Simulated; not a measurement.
# O6Co2Sr4Cl2, a composed functional: a self-consistent calculation at fixed positions

Program: an electronic-structure code (development build), plane waves with its own PAW datasets. The cell is strained, with displaced atoms. It was generated, and needn't be a real material.

## Input

Lengths are in Å, energies in eV and positions fractional. Keys for the starting density, mixing and convergence are left out.

```yaml
crystal:
  lattice:
    - [4.085044, -0.02649, -0.047482]
    - [-0.02649, 3.932283, -0.016432]
    - [-0.174093, -0.060249, 14.923637]
  atoms:
    - { symbol: O, position: [0.24986, 0.235787, 0.068499] }
    - { symbol: O, position: [0.742234, 0.752973, 0.923785] }
    - { symbol: Co, position: [0.221573, 0.249567, 0.205176] }
    - { symbol: Co, position: [0.759051, 0.754811, 0.794877] }
    - { symbol: Sr, position: [0.786065, 0.756447, 0.340177] }
    - { symbol: Sr, position: [0.244318, 0.290908, 0.658335] }
    - { symbol: Sr, position: [0.722123, 0.764646, 0.093002] }
    - { symbol: Sr, position: [0.249424, 0.256958, 0.905052] }
    - { symbol: Cl, position: [0.248355, 0.228139, 0.426243] }
    - { symbol: Cl, position: [0.760664, 0.738493, 0.575085] }
    - { symbol: O, position: [0.257655, 0.750682, 0.231051] }
    - { symbol: O, position: [0.77687, 0.248358, 0.233717] }
    - { symbol: O, position: [0.736286, 0.292599, 0.764161] }
    - { symbol: O, position: [0.240173, 0.754648, 0.763243] }
kpoints:
  mp_grid: { grid: [5, 5, 2], shift: [0.0, 0.0, 0.0] }
magnetization:
  spin_polarized: false
scf:
  occupations: { method: gaussian, width: 0.0424 }
  lower_state_search: "off"
hamiltonian:
  pseudopotentials: { kind: paw }
  xc:
    exchange: { pbe: { weight: 1.0, kappa: 0.68, mu: 0.2154 } }
    correlation: lda
total_charge: -1
basis:
  ecutwfc: 420
```

## Result

- Free energy: -30278.5405 eV per cell, -2162.7529 eV per atom (its zero depends on the PAW datasets)
- Energy extrapolated to zero smearing: -30278.5357 eV per cell
- Valence electrons: 125
- k-points at the start of the run: 26
- Spin: not polarised

Electrons near each atom are the smooth valence density's integral over a sphere (radii in Å: O 0.95, Co 1.39, Sr 1.40, Cl 1.28). The spheres may overlap, only waves up to 11 Å⁻¹ are summed, and the values aren't ionic charges.

| Atom | Electrons |
|---|---|
| O 1 | 5.62 |
| O 2 | 5.64 |
| Co 3 | 16.93 |
| Co 4 | 16.98 |
| Sr 5 | 8.09 |
| Sr 6 | 8.11 |
| Sr 7 | 8.04 |
| Sr 8 | 8.06 |
| Cl 9 | 6.30 |
| Cl 10 | 6.31 |
| O 11 | 5.67 |
| O 12 | 5.68 |
| O 13 | 5.68 |
| O 14 | 5.66 |

Long-wave Fourier components of the smooth valence density, as its integral over the cell times exp(-iG·r), in electrons:

| h k l | d, Å | Re | Im |
|---|---|---|---|
| 0 0 1 | 14.920 | 15.8 | 0.39 |
| 0 0 2 | 7.460 | -35.9 | -0.27 |
| 0 0 3 | 4.973 | -17.1 | 0.12 |
| 1 0 0 | 4.084 | 4.54 | -0.19 |
| 1 0 -1 | 3.963 | 17.4 | 2.73 |
| 0 1 0 | 3.932 | -0.81 | 0.37 |
| 1 0 1 | 3.916 | -20.0 | -2.75 |
| 0 1 -1 | 3.810 | 20.2 | 3.37 |
| 0 1 1 | 3.794 | -17.8 | -3.49 |
| 0 0 4 | 3.730 | 9.67 | 0.37 |
| 1 0 -2 | 3.618 | 11.1 | -0.97 |
| 1 0 2 | 3.547 | -19.2 | -0.05 |
| 0 1 -2 | 3.490 | 16.6 | -1.82 |
| 0 1 2 | 3.466 | -13.0 | 0.66 |

This state isn't known to be the ground state.
